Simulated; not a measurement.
# Si2Ni4Mg2Se8, PBE: a self-consistent calculation at fixed positions

Program: an electronic-structure code (development build), plane waves with its own PAW datasets. The cell is a known structure type with other elements put in, then strained and with its atoms displaced. It was generated, and needn't be a real material.

## Input

Lengths are in Å, energies in eV and positions fractional. Keys for the starting density, mixing and convergence are left out.

```yaml
crystal:
  lattice:
    - [7.750458, -0.080814, -0.082672]
    - [-0.069067, 6.471332, -0.053764]
    - [-0.067641, -0.05147, 6.291173]
  atoms:
    - { symbol: Si, position: [0.011064, 0.337833, 0.98087] }
    - { symbol: Si, position: [0.51675, 0.70336, 0.479852] }
    - { symbol: Ni, position: [0.264482, 0.175284, 0.484524] }
    - { symbol: Ni, position: [0.244087, 0.811601, 0.003269] }
    - { symbol: Ni, position: [0.749043, 0.184639, 0.52005] }
    - { symbol: Ni, position: [0.733043, 0.819063, 0.999564] }
    - { symbol: Mg, position: [0.005003, 0.647208, 0.505005] }
    - { symbol: Mg, position: [0.516036, 0.356921, 0.021072] }
    - { symbol: Se, position: [0.229373, 0.170264, 0.116211] }
    - { symbol: Se, position: [0.275784, 0.8472, 0.621805] }
    - { symbol: Se, position: [0.737184, 0.151319, 0.108456] }
    - { symbol: Se, position: [0.749856, 0.828803, 0.633977] }
    - { symbol: Se, position: [0.000796, 0.289666, 0.688007] }
    - { symbol: Se, position: [0.50771, 0.68103, 0.173899] }
    - { symbol: Se, position: [0.991757, 0.655072, 0.106642] }
    - { symbol: Se, position: [0.492696, 0.363184, 0.609131] }
kpoints:
  mp_grid: { grid: [3, 3, 3], shift: [0.0, 0.0, 0.5] }
magnetization:
  spin_polarized: false
scf:
  occupations: { method: fermi_dirac }
  lower_state_search: "off"
hamiltonian:
  pseudopotentials: { kind: paw }
  xc: pbe
basis:
  ecutwfc: 420
```

## Result

- Free energy: -72231.9469 eV per cell, -4514.4967 eV per atom (its zero depends on the PAW datasets)
- Energy extrapolated to zero smearing: -72231.6983 eV per cell
- Valence electrons: 228
- k-points at the start of the run: 14
- Spin: not polarised

Electrons near each atom are the smooth valence density's integral over a sphere (radii in Å: Si 1.40, Ni 1.38, Mg 1.40, Se 1.40). The spheres may overlap, only waves up to 11 Å⁻¹ are summed, and the values aren't ionic charges.

| Atom | Electrons |
|---|---|
| Si 1 | 4.57 |
| Si 2 | 4.39 |
| Ni 3 | 17.76 |
| Ni 4 | 17.63 |
| Ni 5 | 17.60 |
| Ni 6 | 17.91 |
| Mg 7 | 9.10 |
| Mg 8 | 9.39 |
| Se 9 | 15.32 |
| Se 10 | 15.28 |
| Se 11 | 15.25 |
| Se 12 | 15.37 |
| Se 13 | 15.65 |
| Se 14 | 15.68 |
| Se 15 | 15.37 |
| Se 16 | 15.27 |

Long-wave Fourier components of the smooth valence density, as its integral over the cell times exp(-iG·r), in electrons:

| h k l | d, Å | Re | Im |
|---|---|---|---|
| 1 0 0 | 7.748 | -4.52 | 1.77 |
| 0 1 0 | 6.470 | 17.7 | 1.03 |
| 0 0 1 | 6.289 | 3.44 | 2.02 |
| 1 -1 0 | 5.019 | 3.11 | -3.44 |
| 1 0 -1 | 4.936 | 3.92 | -4.58 |
| 1 1 0 | 4.915 | -1.18 | 2.31 |
| 1 0 1 | 4.832 | -3.28 | 10.7 |
| 0 1 -1 | 4.548 | -5.94 | 32.0 |
| 0 1 1 | 4.472 | 4.33 | 36.7 |
| 1 -1 -1 | 3.925 | 5.30 | 6.60 |
| 1 1 -1 | 3.923 | -0.83 | -1.64 |
| 1 -1 1 | 3.921 | -3.28 | 1.17 |
| 2 0 0 | 3.874 | -39.8 | -4.63 |
| 1 1 1 | 3.824 | 2.74 | 4.06 |

This state isn't known to be the ground state.
